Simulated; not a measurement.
# B4C4, BLYP: a self-consistent calculation at fixed positions

Program: an electronic-structure code (development build), plane waves with its own PAW datasets. The cell is a slab in vacuum. It was generated, and needn't be a real material.

## Input

Lengths are in Å, energies in eV and positions fractional. Keys for the starting density, mixing and convergence are left out.

```yaml
crystal:
  lattice:
    - [2.578007, 0.0, 0.0]
    - [1.328778, -2.231914, 0.0]
    - [0.0, 0.0, 24.071377]
  atoms:
    - { symbol: B, position: [0.177289, 0.13564, 0.35311648] }
    - { symbol: B, position: [0.426971, 0.529812, 0.43983846] }
    - { symbol: B, position: [0.824954, 0.739859, 0.52632432] }
    - { symbol: B, position: [0.188602, 0.114121, 0.61995977] }
    - { symbol: C, position: [0.353063, 0.498863, 0.38627908] }
    - { symbol: C, position: [0.822976, 0.764691, 0.47104184] }
    - { symbol: C, position: [0.11704, 0.117565, 0.55837098] }
    - { symbol: C, position: [0.429309, 0.394181, 0.64688352] }
kpoints:
  mp_grid: { grid: [8, 8, 1], shift: [0.0, 0.0, 0.0] }
magnetization:
  spin_polarized: false
scf:
  occupations: { method: gaussian, width: 0.0525 }
  lower_state_search: "off"
hamiltonian:
  pseudopotentials: { kind: paw }
  xc: blyp
efield:
  axis: 3
  dipole_correction: true
basis:
  ecutwfc: 420
```

## Result

- Free energy: -1621.6108 eV per cell, -202.7013 eV per atom (its zero depends on the PAW datasets)
- Energy extrapolated to zero smearing: -1621.6085 eV per cell
- Valence electrons: 28
- k-points at the start of the run: 34
- Spin: not polarised

Electrons near each atom are the smooth valence density's integral over a sphere (radii in Å: B 1.15, C 1.06). The spheres may overlap, only waves up to 11 Å⁻¹ are summed, and the values aren't ionic charges.

| Atom | Electrons |
|---|---|
| B 1 | 3.21 |
| B 2 | 4.39 |
| B 3 | 4.27 |
| B 4 | 4.25 |
| C 5 | 4.61 |
| C 6 | 4.59 |
| C 7 | 4.28 |
| C 8 | 4.00 |

Long-wave Fourier components of the smooth valence density, as its integral over the cell times exp(-iG·r), in electrons:

| h k l | d, Å | Re | Im |
|---|---|---|---|
| 0 0 1 | 24.071 | -22.6 | 0.33 |
| 0 0 2 | 12.036 | 10.2 | -0.18 |
| 0 0 3 | 8.024 | 1.25 | -0.48 |
| 0 0 4 | 6.018 | -5.74 | 1.07 |
| 0 0 5 | 4.814 | 3.36 | -0.92 |
| 0 0 6 | 4.012 | 1.31 | -0.04 |
| 0 0 7 | 3.439 | -3.62 | 1.06 |
| 0 0 8 | 3.009 | 2.15 | -1.18 |
| 0 0 9 | 2.675 | 1.29 | 0.09 |
| 0 0 10 | 2.407 | -3.93 | 1.58 |
| 1 1 0 | 2.250 | -0.21 | 1.16 |
| 1 1 1 | 2.240 | 1.23 | -1.08 |
| 1 1 -1 | 2.240 | -0.09 | -0.54 |
| 0 1 0 | 2.232 | -1.40 | -0.40 |

This state isn't known to be the ground state.
